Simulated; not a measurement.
# Tl4Br4, PBE: a self-consistent calculation at fixed positions

Program: an electronic-structure code (development build), plane waves with its own PAW datasets. The cell is strained, with displaced atoms. It was generated, and needn't be a real material.

## Input

Lengths are in Å, energies in eV and positions fractional. Keys for the starting density, mixing and convergence are left out.

```yaml
crystal:
  lattice:
    - [8.119618, 4.080117, -0.034405]
    - [0.075106, 8.010023, 0.03764]
    - [-0.026613, 0.01882, 4.006524]
  atoms:
    - { symbol: Tl, position: [0.973776, 0.039449, 0.96901] }
    - { symbol: Tl, position: [0.024168, 0.544893, 0.018938] }
    - { symbol: Tl, position: [0.5046, 0.251095, 0.070541] }
    - { symbol: Tl, position: [0.503652, 0.804908, 0.965088] }
    - { symbol: Br, position: [0.273356, 0.128841, 0.437035] }
    - { symbol: Br, position: [0.249081, 0.567504, 0.540053] }
    - { symbol: Br, position: [0.69762, 0.353576, 0.484104] }
    - { symbol: Br, position: [0.716396, 0.900774, 0.44938] }
kpoints:
  mp_grid: { grid: [3, 3, 5], shift: [0.5, 0.5, 0.5] }
magnetization:
  spin_polarized: false
scf:
  occupations: { method: fermi_dirac }
  lower_state_search: "off"
hamiltonian:
  pseudopotentials: { kind: paw }
  xc: pbe
basis:
  ecutwfc: 420
```

## Result

- Free energy: -56914.8697 eV per cell, -7114.3587 eV per atom (its zero depends on the PAW datasets)
- Energy extrapolated to zero smearing: -56914.8697 eV per cell
- Valence electrons: 80
- k-points at the start of the run: 23
- Spin: not polarised

Electrons near each atom are the smooth valence density's integral over a sphere (radii in Å: Tl 1.40, Br 1.40). The spheres may overlap, only waves up to 11 Å⁻¹ are summed, and the values aren't ionic charges.

| Atom | Electrons |
|---|---|
| Tl 1 | 11.10 |
| Tl 2 | 11.17 |
| Tl 3 | 11.25 |
| Tl 4 | 11.15 |
| Br 5 | 6.06 |
| Br 6 | 6.08 |
| Br 7 | 6.07 |
| Br 8 | 6.08 |

Long-wave Fourier components of the smooth valence density, as its integral over the cell times exp(-iG·r), in electrons:

| h k l | d, Å | Re | Im |
|---|---|---|---|
| 1 0 0 | 8.081 | -4.58 | 0.34 |
| 1 1 0 | 7.230 | -3.96 | 8.80 |
| 0 1 0 | 7.123 | 3.70 | -3.51 |
| 2 1 0 | 4.509 | 4.27 | 8.27 |
| 1 -1 0 | 4.431 | -3.74 | 2.89 |
| 2 0 0 | 4.040 | 18.6 | -3.92 |
| 0 0 1 | 4.006 | 17.4 | -3.57 |
| 1 2 0 | 4.004 | 15.2 | -18.7 |
| 2 2 0 | 3.615 | 1.24 | -1.19 |
| 1 0 -1 | 3.608 | 2.27 | -2.34 |
| 1 0 1 | 3.570 | 3.61 | 3.36 |
| 0 2 0 | 3.562 | 2.05 | -2.35 |
| 0 1 1 | 3.513 | -2.62 | 2.70 |
| 1 1 1 | 3.508 | 2.99 | 3.87 |

This state isn't known to be the ground state.
